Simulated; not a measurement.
# PSb, PBE: a self-consistent calculation at fixed positions

Program: an electronic-structure code (development build), plane waves with its own PAW datasets. The system is an isolated atom, molecule or cluster in a periodic box.

## Input

Lengths are in Å, energies in eV and positions fractional. Keys for the starting density, mixing and convergence are left out.

```yaml
crystal:
  lattice:
    - [12.858469, 0.0, 0.0]
    - [0.0, 12.858469, 0.0]
    - [0.0, 0.0, 12.858469]
  atoms:
    - { symbol: P, position: [0.5, 0.5, 0.413822182], spin: 2.0 }
    - { symbol: Sb, position: [0.5, 0.5, 0.586177818] }
kpoints:
  mp_grid: { grid: [1, 1, 1], shift: [0.0, 0.0, 0.0] }
magnetization:
  spin_polarized: true
scf:
  occupations: { method: fermi_dirac }
hamiltonian:
  pseudopotentials: { kind: paw }
  xc: pbe
basis:
  ecutwfc: 420
```

## Result

- Free energy: -7237.9405 eV per cell, -3618.9703 eV per atom (its zero depends on the PAW datasets)
- Energy extrapolated to zero smearing: -7237.9405 eV per cell
- Valence electrons: 20
- k-points at the start of the run: 1
- Spin: collinear, with every site's spin moment under 0.01 μB

Electrons near each atom are the smooth valence density's integral over a sphere (radii in Å: P 1.39, Sb 1.40). The spheres may overlap, only waves up to 11 Å⁻¹ are summed, and the values aren't ionic charges.

| Atom | Electrons |
|---|---|
| P 1 | 4.27 |
| Sb 2 | 13.12 |

Long-wave Fourier components of the smooth valence density, as its integral over the cell times exp(-iG·r), in electrons:

| h k l | d, Å | Re | Im |
|---|---|---|---|
| 0 0 1 | 12.858 | -16.5 | 4.89 |
| 0 1 0 | 12.858 | -19.2 | 0.00 |
| 1 0 0 | 12.858 | -19.2 | 0.00 |
| 0 1 1 | 9.092 | 15.8 | -4.79 |
| 0 1 -1 | 9.092 | 15.8 | 4.79 |
| 1 0 1 | 9.092 | 15.8 | -4.79 |
| 1 0 -1 | 9.092 | 15.8 | 4.79 |
| 1 1 0 | 9.092 | 18.4 | 0.00 |
| 1 -1 0 | 9.092 | 18.4 | 0.00 |
| 1 1 1 | 7.424 | -15.2 | 4.70 |
| 1 1 -1 | 7.424 | -15.2 | -4.70 |
| 1 -1 1 | 7.424 | -15.2 | 4.70 |
| 1 -1 -1 | 7.424 | -15.2 | -4.70 |
| 0 0 2 | 6.429 | 8.08 | -7.85 |

This state isn't known to be the ground state.
